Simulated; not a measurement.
# Yb2Br6, PBE: a self-consistent calculation at fixed positions

Program: an electronic-structure code (development build), plane waves with its own PAW datasets. The cell is a known structure type with other elements put in, then strained and with its atoms displaced. It was generated, and needn't be a real material.

## Input

Lengths are in Å, energies in eV and positions fractional. Keys for the starting density, mixing and convergence are left out.

```yaml
crystal:
  lattice:
    - [8.024845, 0.010419, -0.000255]
    - [-4.003399, 6.848013, -0.04461]
    - [-0.000147, -0.029809, 4.57147]
  atoms:
    - { symbol: Yb, position: [0.307858, 0.672467, 0.192351] }
    - { symbol: Yb, position: [0.639132, 0.307058, 0.798769] }
    - { symbol: Br, position: [0.35073, 0.309194, 0.193773] }
    - { symbol: Br, position: [0.136419, 0.391863, 0.703622] }
    - { symbol: Br, position: [0.699377, 0.055468, 0.282933] }
    - { symbol: Br, position: [0.616649, 0.717184, 0.833401] }
    - { symbol: Br, position: [0.931208, 0.614977, 0.205995] }
    - { symbol: Br, position: [0.268534, 0.921502, 0.761672] }
kpoints:
  mp_grid: { grid: [3, 3, 4], shift: [0.5, 0.5, 0.0] }
magnetization:
  spin_polarized: false
scf:
  occupations: { method: fermi_dirac }
  lower_state_search: "off"
hamiltonian:
  pseudopotentials: { kind: paw }
  xc: pbe
basis:
  ecutwfc: 420
```

## Result

- Free energy: -44299.9860 eV per cell, -5537.4982 eV per atom (its zero depends on the PAW datasets)
- Energy extrapolated to zero smearing: -44299.7107 eV per cell
- Valence electrons: 90
- k-points at the start of the run: 19
- Spin: not polarised

Electrons near each atom are the smooth valence density's integral over a sphere (radii in Å: Yb 1.40, Br 1.40). The spheres may overlap, only waves up to 11 Å⁻¹ are summed, and the values aren't ionic charges.

| Atom | Electrons |
|---|---|
| Yb 1 | 21.85 |
| Yb 2 | 21.76 |
| Br 3 | 6.04 |
| Br 4 | 6.04 |
| Br 5 | 6.02 |
| Br 6 | 6.02 |
| Br 7 | 6.07 |
| Br 8 | 6.07 |

Long-wave Fourier components of the smooth valence density, as the integral over the cell of the density times exp(-iG·r), in electrons:

| h k l | d, Å | Re | Im |
|---|---|---|---|
| 1 0 0 | 6.933 | -22.8 | -6.77 |
| 1 -1 0 | 6.917 | -24.2 | -0.25 |
| 0 1 0 | 6.853 | -19.3 | 0.19 |
| 0 0 1 | 4.571 | 16.4 | 0.03 |
| 2 -1 0 | 4.012 | 26.1 | 5.65 |
| 1 1 0 | 3.975 | 25.2 | 10.7 |
| 1 -2 0 | 3.966 | 26.8 | 2.65 |
| 1 0 -1 | 3.828 | 14.6 | 4.39 |
| 0 1 -1 | 3.826 | -32.8 | 0.78 |
| 1 -1 1 | 3.825 | 19.9 | 1.25 |
| 1 0 1 | 3.805 | -30.2 | -7.10 |
| 1 -1 -1 | 3.802 | -28.1 | -5.63 |
| 0 1 1 | 3.780 | 19.8 | 5.47 |
| 2 0 0 | 3.466 | -21.4 | -7.86 |

This state isn't known to be the ground state.
